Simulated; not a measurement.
# Ni5Tb, PBE: a self-consistent calculation at fixed positions

Program: an electronic-structure code (development build), plane waves with its own PAW datasets. The cell is strained, with displaced atoms. It was generated, and needn't be a real material.

## Input

Lengths are in Å, energies in eV and positions fractional. Keys for the starting density, mixing and convergence are left out.

```yaml
crystal:
  lattice:
    - [5.023727, -0.030844, 0.047735]
    - [-2.538576, 4.434084, -0.074758]
    - [0.038683, -0.047621, 3.894076]
  atoms:
    - { symbol: Ni, position: [0.506427, 0.005324, 0.503454] }
    - { symbol: Ni, position: [0.501314, 0.491548, 0.505511] }
    - { symbol: Ni, position: [0.001497, 0.506521, 0.503678] }
    - { symbol: Ni, position: [0.324605, 0.666424, 0.002477] }
    - { symbol: Ni, position: [0.67344, 0.335565, 0.01104] }
    - { symbol: Tb, position: [0.003866, 0.002971, 0.989502] }
kpoints:
  mp_grid: { grid: [4, 4, 5], shift: [0.0, 0.5, 0.0] }
magnetization:
  spin_polarized: true
scf:
  occupations: { method: fermi_dirac }
hamiltonian:
  pseudopotentials: { kind: paw }
  xc: pbe
basis:
  ecutwfc: 420
```

## Result

- Free energy: -39144.1531 eV per cell, -6524.0255 eV per atom (its zero depends on the PAW datasets)
- Energy extrapolated to zero smearing: -39143.9656 eV per cell
- Valence electrons: 109
- k-points at the start of the run: 40
- Spin: collinear
- Total spin moment of the cell: about 7.5 μB

Electrons near each atom are the smooth valence density's integral over a sphere (radii in Å: Ni 1.38, Tb 1.40). The spheres may overlap, only waves up to 11 Å⁻¹ are summed, and the values aren't ionic charges. The spin moments are the program's own, from other spheres that don't overlap.

| Atom | Electrons | Spin moment, μB |
|---|---|---|
| Ni 1 | 17.80 | 0.37 |
| Ni 2 | 17.80 | 0.36 |
| Ni 3 | 17.84 | 0.35 |
| Ni 4 | 17.80 | 0.34 |
| Ni 5 | 17.84 | 0.34 |
| Tb 6 | 16.78 | 5.87 |

Long-wave Fourier components of the smooth valence density, as its integral over the cell times exp(-iG·r), in electrons:

| h k l | d, Å | Re | Im |
|---|---|---|---|
| 0 1 0 | 4.418 | -17.0 | -0.89 |
| 1 -1 0 | 4.389 | -17.9 | -1.64 |
| 1 0 0 | 4.344 | -15.4 | 0.17 |
| 0 0 1 | 3.893 | -1.42 | 0.82 |
| 0 1 -1 | 2.955 | 11.7 | -0.33 |
| 1 -1 1 | 2.954 | 9.85 | 2.17 |
| 1 0 1 | 2.906 | 13.0 | -0.08 |
| 1 0 -1 | 2.892 | 11.6 | -1.72 |
| 0 1 1 | 2.887 | 10.4 | 1.35 |
| 1 -1 -1 | 2.872 | 10.8 | -0.26 |
| 1 -2 0 | 2.554 | 22.4 | 2.59 |
| 1 1 0 | 2.527 | 22.2 | 1.67 |
| 2 -1 0 | 2.511 | 22.0 | 0.17 |
| 0 2 0 | 2.209 | 31.3 | -0.67 |

This state isn't known to be the ground state. An open f shell has many self-consistent states, and a run often ends in a higher one.
